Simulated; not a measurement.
# In6Ga6Sc, a composed functional: a self-consistent calculation at fixed positions

Program: an electronic-structure code (development build), plane waves with its own PAW datasets. The cell is a known structure type with other elements put in, at an estimated volume. It was generated, and needn't be a real material.

## Input

Lengths are in Å, energies in eV and positions fractional. Keys for the starting density, mixing and convergence are left out.

```yaml
crystal:
  lattice:
    - [0.0, 0.0, 5.708566]
    - [4.804245, -4.907954, 2.854283]
    - [4.804245, 4.907954, -2.854283]
  atoms:
    - { symbol: In, position: [0.5, 0.757, 0.757] }
    - { symbol: In, position: [0.5, 0.243, 0.243] }
    - { symbol: Ga, position: [0.335, 0.165, 0.835] }
    - { symbol: Ga, position: [0.665, 0.835, 0.165] }
    - { symbol: Ga, position: [0.0, 0.336, 0.336] }
    - { symbol: Ga, position: [0.0, 0.664, 0.664] }
    - { symbol: Sc, position: [0.0, 0.0, 0.0] }
    - { symbol: Ga, position: [0.345, 0.655, 0.345] }
    - { symbol: Ga, position: [0.655, 0.345, 0.655] }
    - { symbol: In, position: [0.5, 0.0, 0.5] }
    - { symbol: In, position: [0.0, 0.0, 0.5] }
    - { symbol: In, position: [0.5, 0.5, 0.0] }
    - { symbol: In, position: [0.0, 0.5, 0.0] }
kpoints:
  mp_grid: { grid: [4, 3, 3], shift: [0.0, 0.5, 0.5] }
magnetization:
  spin_polarized: false
scf:
  occupations: { method: fermi_dirac }
  lower_state_search: "off"
hamiltonian:
  pseudopotentials: { kind: paw }
  xc: { exchange: { slater: 0.18, rpw86: 0.82 }, correlation: pbe }
basis:
  ecutwfc: 420
```

## Result

- Free energy: -58476.0992 eV per cell, -4498.1615 eV per atom (its zero depends on the PAW datasets)
- Energy extrapolated to zero smearing: -58475.9714 eV per cell
- Valence electrons: 167
- k-points at the start of the run: 14
- Spin: not polarised

Electrons near each atom are the smooth valence density's integral over a sphere (radii in Å: In 1.40, Ga 1.40, Sc 1.40). The spheres may overlap, only waves up to 11 Å⁻¹ are summed, and the values aren't ionic charges.

| Atom | Electrons |
|---|---|
| In 1 | 11.66 |
| In 2 | 11.66 |
| Ga 3 | 11.98 |
| Ga 4 | 11.98 |
| Ga 5 | 11.88 |
| Ga 6 | 11.88 |
| Sc 7 | 9.30 |
| Ga 8 | 11.92 |
| Ga 9 | 11.92 |
| In 10 | 11.65 |
| In 11 | 11.64 |
| In 12 | 11.65 |
| In 13 | 11.64 |

Long-wave Fourier components of the smooth valence density, as its integral over the cell times exp(-iG·r), in electrons:

| h k l | d, Å | Re | Im |
|---|---|---|---|
| 0 0 1 | 6.866 | -2.97 | 0.00 |
| 0 1 0 | 6.866 | -2.97 | 0.00 |
| 1 0 0 | 4.935 | -13.7 | 0.00 |
| 1 1 -1 | 4.935 | -13.7 | 0.00 |
| 0 1 -1 | 4.908 | -8.72 | 0.00 |
| 1 0 -1 | 4.908 | -3.84 | 0.00 |
| 1 1 0 | 4.908 | -3.84 | 0.00 |
| 0 1 1 | 4.804 | -18.9 | 0.00 |
| 1 0 1 | 3.470 | -1.63 | 0.00 |
| 1 1 -2 | 3.470 | -1.62 | 0.00 |
| 1 2 -1 | 3.470 | -1.62 | 0.00 |
| 1 -1 0 | 3.470 | -1.63 | 0.00 |
| 1 0 -2 | 3.442 | -6.29 | 0.00 |
| 1 1 1 | 3.442 | -6.29 | 0.00 |

This state isn't known to be the ground state.
